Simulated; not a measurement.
# Ir2Cs4SB11, r2SCAN: a self-consistent calculation at fixed positions

Program: an electronic-structure code (development build), plane waves with its own PAW datasets. The cell is a crystal's, with a point defect. It was generated, and needn't be a real material.

## Input

Lengths are in Å, energies in eV and positions fractional. Keys for the starting density, mixing and convergence are left out.

```yaml
crystal:
  lattice:
    - [5.651569, 0.256713, 0.104501]
    - [-2.519618, 5.176271, 4.823165]
    - [2.687311, -5.133452, 4.881449]
  atoms:
    - { symbol: Ir, position: [0.99957, 0.246557, 0.246167] }
    - { symbol: Ir, position: [0.003005, 0.756277, 0.748409] }
    - { symbol: Cs, position: [0.660947, 0.765101, 0.441337] }
    - { symbol: Cs, position: [0.671212, 0.265335, 0.93083] }
    - { symbol: Cs, position: [0.334984, 0.734351, 0.065301] }
    - { symbol: Cs, position: [0.342263, 0.232605, 0.561289] }
    - { symbol: S, position: [0.154449, 0.786818, 0.489899] }
    - { symbol: B, position: [0.149494, 0.283287, 0.000557] }
    - { symbol: B, position: [0.701486, 0.075865, 0.221402] }
    - { symbol: B, position: [0.699482, 0.56109, 0.721265] }
    - { symbol: B, position: [0.139438, 0.067994, 0.223761] }
    - { symbol: B, position: [0.147766, 0.571685, 0.715098] }
    - { symbol: B, position: [0.301284, 0.433865, 0.280723] }
    - { symbol: B, position: [0.292355, 0.92906, 0.783547] }
    - { symbol: B, position: [0.843042, 0.709137, 0.01154] }
    - { symbol: B, position: [0.850483, 0.215278, 0.504787] }
    - { symbol: B, position: [0.852752, 0.424657, 0.277015] }
    - { symbol: B, position: [0.844038, 0.932247, 0.794232] }
kpoints:
  mp_grid: { grid: [4, 3, 3], shift: [0.0, 0.0, 0.0] }
magnetization:
  spin_polarized: false
scf:
  occupations: { method: fermi_dirac }
  lower_state_search: "off"
hamiltonian:
  pseudopotentials: { kind: paw }
  xc: r2scan
basis:
  ecutwfc: 500
```

## Result

- Free energy: -49223.6505 eV per cell, -2734.6473 eV per atom (its zero depends on the PAW datasets)
- Energy extrapolated to zero smearing: -49223.5174 eV per cell
- Valence electrons: 109
- k-points at the start of the run: 19
- Spin: not polarised

Electrons near each atom are the smooth valence density's integral over a sphere (radii in Å: Ir 1.40, Cs 1.40, S 1.32, B 1.15). The spheres may overlap, only waves up to 11 Å⁻¹ are summed, and the values aren't ionic charges.

| Atom | Electrons |
|---|---|
| Ir 1 | 18.24 |
| Ir 2 | 18.35 |
| Cs 3 | 6.86 |
| Cs 4 | 6.82 |
| Cs 5 | 6.82 |
| Cs 6 | 6.82 |
| S 7 | 6.35 |
| B 8 | 2.95 |
| B 9 | 2.83 |
| B 10 | 2.58 |
| B 11 | 3.26 |
| B 12 | 3.09 |
| B 13 | 2.61 |
| B 14 | 2.83 |
| B 15 | 2.62 |
| B 16 | 2.73 |
| B 17 | 3.21 |
| B 18 | 3.15 |

Long-wave Fourier components of the smooth valence density, as its integral over the cell times exp(-iG·r), in electrons:

| h k l | d, Å | Re | Im |
|---|---|---|---|
| 0 1 0 | 7.159 | 1.52 | 2.31 |
| 0 0 1 | 7.113 | -2.51 | -0.27 |
| 0 1 -1 | 5.268 | 23.9 | -2.92 |
| 1 0 0 | 5.158 | 24.4 | -1.78 |
| 1 0 1 | 4.948 | -0.69 | 1.77 |
| 0 1 1 | 4.850 | -26.1 | -2.37 |
| 1 -1 0 | 4.798 | -1.47 | -1.45 |
| 1 -1 1 | 4.797 | 25.0 | 2.25 |
| 1 1 0 | 3.759 | 3.24 | 0.33 |
| 1 0 -1 | 3.680 | -0.19 | 2.03 |
| 1 1 1 | 3.597 | -19.8 | -0.90 |
| 0 2 0 | 3.579 | -37.6 | 1.00 |
| 0 0 2 | 3.557 | -15.9 | -0.34 |
| 1 -1 -1 | 3.473 | -32.9 | 1.93 |

This state isn't known to be the ground state.
